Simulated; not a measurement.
# Sr3As3Na3, PBEsol: a self-consistent calculation at fixed positions

Program: an electronic-structure code (development build), plane waves with its own PAW datasets. The cell is a slab in vacuum. It was generated, and needn't be a real material.

## Input

Lengths are in Å, energies in eV and positions fractional. Keys for the starting density, mixing and convergence are left out.

```yaml
crystal:
  lattice:
    - [8.935202, 0.0, 0.0]
    - [1.131749, 8.844666, 0.0]
    - [0.0, 0.0, 18.73661707]
  atoms:
    - { symbol: Sr, position: [0.496194, 0.530273, 0.51158217] }
    - { symbol: Sr, position: [0.258107, 0.218746, 0.5267191] }
    - { symbol: Sr, position: [0.806633, 0.800192, 0.50780781] }
    - { symbol: As, position: [0.941254, 0.086077, 0.45148815] }
    - { symbol: As, position: [0.147128, 0.569824, 0.54851185] }
    - { symbol: As, position: [0.487301, 0.911013, 0.53838144] }
    - { symbol: Na, position: [0.208883, 0.80803, 0.45441085] }
    - { symbol: Na, position: [0.606697, 0.1699, 0.49085545] }
    - { symbol: Na, position: [0.873013, 0.398126, 0.50528712] }
kpoints:
  mp_grid: { grid: [2, 2, 1], shift: [0.5, 0.5, 0.0] }
magnetization:
  spin_polarized: false
scf:
  occupations: { method: fermi_dirac }
hamiltonian:
  pseudopotentials: { kind: paw }
  xc: pbesol
basis:
  ecutwfc: 420
```

## Result

- Free energy: -29342.4585 eV per cell, -3260.2732 eV per atom (its zero depends on the PAW datasets)
- Energy extrapolated to zero smearing: -29342.3169 eV per cell
- Valence electrons: 102
- k-points at the start of the run: 2
- Spin: not polarised

Electrons near each atom are the smooth valence density's integral over a sphere (radii in Å: Sr 1.40, As 1.40, Na 1.40). The spheres may overlap, only waves up to 11 Å⁻¹ are summed, and the values aren't ionic charges.

| Atom | Electrons |
|---|---|
| Sr 1 | 7.99 |
| Sr 2 | 7.98 |
| Sr 3 | 8.01 |
| As 4 | 13.81 |
| As 5 | 13.84 |
| As 6 | 13.90 |
| Na 7 | 8.24 |
| Na 8 | 8.34 |
| Na 9 | 8.28 |

Long-wave Fourier components of the smooth valence density, as its integral over the cell times exp(-iG·r), in electrons:

| h k l | d, Å | Re | Im |
|---|---|---|---|
| 0 0 1 | 18.737 | -98.0 | 3.68 |
| 0 0 2 | 9.368 | 86.9 | -6.80 |
| 1 0 0 | 8.863 | 3.19 | -5.12 |
| 0 1 0 | 8.845 | 7.88 | 3.19 |
| 1 0 1 | 8.012 | 1.65 | -1.17 |
| 1 0 -1 | 8.012 | -6.73 | 9.78 |
| 0 1 1 | 7.998 | -10.5 | -8.99 |
| 0 1 -1 | 7.998 | -4.18 | 3.44 |
| 1 1 0 | 6.700 | 1.70 | 4.61 |
| 1 0 2 | 6.438 | -6.83 | 8.09 |
| 1 0 -2 | 6.438 | 8.37 | -12.1 |
| 0 1 2 | 6.431 | 11.7 | 13.0 |
| 0 1 -2 | 6.431 | 0.11 | -9.80 |
| 1 1 1 | 6.309 | -3.66 | -15.2 |

This state isn't known to be the ground state.
